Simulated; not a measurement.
# Tm2As4Cu2, a composed functional: a self-consistent calculation at fixed positions

Program: an electronic-structure code (development build), plane waves with its own PAW datasets. The cell is strained, with displaced atoms. It was generated, and needn't be a real material.

## Input

Lengths are in Å, energies in eV and positions fractional. Keys for the starting density, mixing and convergence are left out.

```yaml
crystal:
  lattice:
    - [3.779084, 0.039361, -0.043465]
    - [0.039361, 3.894151, -0.037972]
    - [-0.110275, -0.09634, 9.428816]
  atoms:
    - { symbol: Tm, position: [0.260591, 0.268515, 0.225788] }
    - { symbol: Tm, position: [0.724266, 0.723478, 0.750763] }
    - { symbol: As, position: [0.829377, 0.243834, 0.01903] }
    - { symbol: As, position: [0.293144, 0.756997, 0.998082] }
    - { symbol: As, position: [0.794335, 0.696199, 0.32418] }
    - { symbol: As, position: [0.268175, 0.222537, 0.667831] }
    - { symbol: Cu, position: [0.826921, 0.241109, 0.489411] }
    - { symbol: Cu, position: [0.305984, 0.780086, 0.493731] }
kpoints:
  mp_grid: { grid: [5, 5, 2], shift: [0.0, 0.5, 0.5] }
magnetization:
  spin_polarized: false
scf:
  occupations: { method: fermi_dirac }
  lower_state_search: standard
hamiltonian:
  pseudopotentials: { kind: paw }
  xc: { exchange: r2scan, correlation: pbesol }
basis:
  ecutwfc: 500
```

## Result

- Free energy: -58624.5590 eV per cell, -7328.0699 eV per atom (its zero depends on the PAW datasets)
- Energy extrapolated to zero smearing: -58624.2879 eV per cell
- Valence electrons: 144
- k-points at the start of the run: 25
- Spin: not polarised

Electrons near each atom are the smooth valence density's integral over a sphere (radii in Å: Tm 1.40, As 1.40, Cu 1.40). The spheres may overlap, only waves up to 11 Å⁻¹ are summed, and the values aren't ionic charges.

| Atom | Electrons |
|---|---|
| Tm 1 | 21.16 |
| Tm 2 | 20.96 |
| As 3 | 14.24 |
| As 4 | 14.19 |
| As 5 | 14.49 |
| As 6 | 14.45 |
| Cu 7 | 18.81 |
| Cu 8 | 18.79 |

Long-wave Fourier components of the smooth valence density, as its integral over the cell times exp(-iG·r), in electrons:

| h k l | d, Å | Re | Im |
|---|---|---|---|
| 0 0 1 | 9.426 | -18.4 | -3.58 |
| 0 0 2 | 4.713 | 6.67 | -5.40 |
| 0 1 0 | 3.893 | -2.07 | -0.94 |
| 1 0 0 | 3.778 | 2.15 | -2.45 |
| 0 1 -1 | 3.623 | 14.4 | -5.50 |
| 0 1 1 | 3.574 | -19.3 | 2.40 |
| 1 0 -1 | 3.535 | 12.5 | 4.46 |
| 1 0 1 | 3.479 | -13.4 | -8.47 |
| 0 0 3 | 3.142 | 3.85 | -8.06 |
| 0 1 -2 | 3.031 | 33.0 | 2.39 |
| 1 0 -2 | 2.981 | 25.7 | -5.93 |
| 0 1 2 | 2.973 | -12.9 | -4.47 |
| 1 0 2 | 2.915 | -13.2 | -0.35 |
| 1 1 0 | 2.739 | -5.45 | -23.5 |

This state isn't known to be the ground state.
